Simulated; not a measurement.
# Rh2SnV, HSE06: a self-consistent calculation at fixed positions

Program: an electronic-structure code (development build), plane waves with its own PAW datasets. The cell is a known structure type with other elements put in, then strained and with its atoms displaced. It was generated, and needn't be a real material.

## Input

Lengths are in Å, energies in eV and positions fractional. Keys for the starting density, mixing and convergence are left out.

```yaml
crystal:
  lattice:
    - [0.139952, 3.263627, 3.207394]
    - [3.252881, 0.133058, 3.214288]
    - [3.193256, 3.210896, 0.192683]
  atoms:
    - { symbol: Rh, position: [0.2525, 0.246716, 0.249282] }
    - { symbol: Rh, position: [0.744863, 0.769573, 0.745762] }
    - { symbol: Sn, position: [0.988217, 0.009171, 0.0118] }
    - { symbol: V, position: [0.500022, 0.506764, 0.497497] }
kpoints:
  mp_grid: { grid: [3, 3, 3], shift: [0, 0, 0] }
magnetization:
  spin_polarized: false
scf:
  occupations: { method: fermi_dirac }
hamiltonian:
  pseudopotentials: { kind: paw }
  xc: hse06
basis:
  ecutwfc: 420
```

## Result

The hybrid ran on the mesh above. Its free energy and density were then corrected to a 5×5×5 mesh, by adding the change that a PBE run showed between the two meshes.

- Free energy: -21750.1969 eV per cell, -5437.5492 eV per atom (its zero depends on the PAW datasets)
- Valence electrons: 61
- k-points at the start of the run: 14
- Spin: not polarised

Electrons near each atom are the smooth valence density's integral over a sphere (radii in Å: Rh 1.40, Sn 1.40, V 1.40). The spheres may overlap, only waves up to 11 Å⁻¹ are summed, and the values aren't ionic charges.

| Atom | Electrons |
|---|---|
| Rh 1 | 16.46 |
| Rh 2 | 16.47 |
| Sn 3 | 12.50 |
| V 4 | 12.05 |

Long-wave Fourier components of the smooth valence density, as its integral over the cell times exp(-iG·r), in electrons:

| h k l | d, Å | Re | Im |
|---|---|---|---|
| 1 1 1 | 3.812 | -0.81 | -0.28 |
| 0 1 0 | 3.604 | 1.83 | -0.23 |
| 1 0 0 | 3.593 | -0.55 | 0.69 |
| 0 0 1 | 3.511 | -0.26 | -0.83 |
| 1 0 1 | 3.166 | -5.39 | -0.41 |
| 0 1 1 | 3.148 | -5.41 | -0.56 |
| 1 1 0 | 3.106 | -5.31 | 0.74 |
| 2 1 1 | 2.284 | 28.8 | -0.38 |
| 1 2 1 | 2.283 | 28.6 | -2.42 |
| 1 1 2 | 2.258 | 28.3 | -1.05 |
| 1 -1 0 | 2.207 | 27.4 | 1.95 |
| 0 1 -1 | 2.156 | 26.7 | -1.25 |
| 1 0 -1 | 2.145 | 26.5 | 0.63 |
| 2 1 2 | 1.960 | -0.40 | -0.23 |

This state isn't known to be the ground state.
